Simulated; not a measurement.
# Cs4Si2P4, PBE: a self-consistent calculation at fixed positions

Program: an electronic-structure code (development build), plane waves with its own PAW datasets. The cell is strained, with displaced atoms. It was generated, and needn't be a real material.

## Input

Lengths are in Å, energies in eV and positions fractional. Keys for the starting density, mixing and convergence are left out.

```yaml
crystal:
  lattice:
    - [0.000176, -0.003479, 6.060141]
    - [7.201177, -3.642116, 3.032367]
    - [7.27314, 3.778689, -3.031964]
  atoms:
    - { symbol: Cs, position: [0.279946, 0.039226, 0.651141] }
    - { symbol: Cs, position: [0.647251, 0.995279, 0.317999] }
    - { symbol: Cs, position: [0.138094, 0.685706, 0.005102] }
    - { symbol: Cs, position: [0.83426, 0.305919, 0.974714] }
    - { symbol: Si, position: [0.266497, 0.486802, 0.555901] }
    - { symbol: Si, position: [0.734756, 0.546777, 0.486635] }
    - { symbol: P, position: [0.358493, 0.743099, 0.444411] }
    - { symbol: P, position: [0.662634, 0.249329, 0.578614] }
    - { symbol: P, position: [0.078802, 0.454533, 0.743818] }
    - { symbol: P, position: [0.886424, 0.562288, 0.281132] }
kpoints:
  mp_grid: { grid: [4, 3, 3], shift: [0.0, 0.0, 0.0] }
magnetization:
  spin_polarized: false
scf:
  occupations: { method: fermi_dirac }
  lower_state_search: "off"
hamiltonian:
  pseudopotentials: { kind: paw }
  xc: pbe
basis:
  ecutwfc: 420
```

## Result

- Free energy: -26980.5333 eV per cell, -2698.0533 eV per atom (its zero depends on the PAW datasets)
- Energy extrapolated to zero smearing: -26980.5309 eV per cell
- Valence electrons: 64
- k-points at the start of the run: 19
- Spin: not polarised

Electrons near each atom are the smooth valence density's integral over a sphere (radii in Å: Cs 1.40, Si 1.40, P 1.39). The spheres may overlap, only waves up to 11 Å⁻¹ are summed, and the values aren't ionic charges.

| Atom | Electrons |
|---|---|
| Cs 1 | 6.71 |
| Cs 2 | 6.71 |
| Cs 3 | 6.70 |
| Cs 4 | 6.72 |
| Si 5 | 3.49 |
| Si 6 | 3.98 |
| P 7 | 4.70 |
| P 8 | 4.39 |
| P 9 | 4.82 |
| P 10 | 4.58 |

Long-wave Fourier components of the smooth valence density, as its integral over the cell times exp(-iG·r), in electrons:

| h k l | d, Å | Re | Im |
|---|---|---|---|
| 0 1 1 | 7.236 | 4.40 | -2.39 |
| 0 0 1 | 6.652 | -7.83 | 1.65 |
| 0 1 0 | 6.549 | -5.49 | -0.59 |
| 1 1 0 | 5.590 | -1.30 | -0.67 |
| 1 0 -1 | 5.590 | 1.99 | -1.79 |
| 1 1 -1 | 4.695 | 0.21 | 0.43 |
| 1 0 0 | 4.690 | 3.26 | 0.45 |
| 0 1 2 | 4.080 | -10.5 | 0.05 |
| 0 2 1 | 4.009 | -11.8 | 1.33 |
| 1 0 -2 | 3.961 | 7.27 | -1.15 |
| 1 1 1 | 3.958 | 7.60 | 3.84 |
| 1 2 0 | 3.917 | -4.66 | -1.59 |
| 1 -1 -1 | 3.914 | -7.10 | -0.31 |
| 1 2 1 | 3.774 | -1.70 | -0.52 |

This state isn't known to be the ground state.
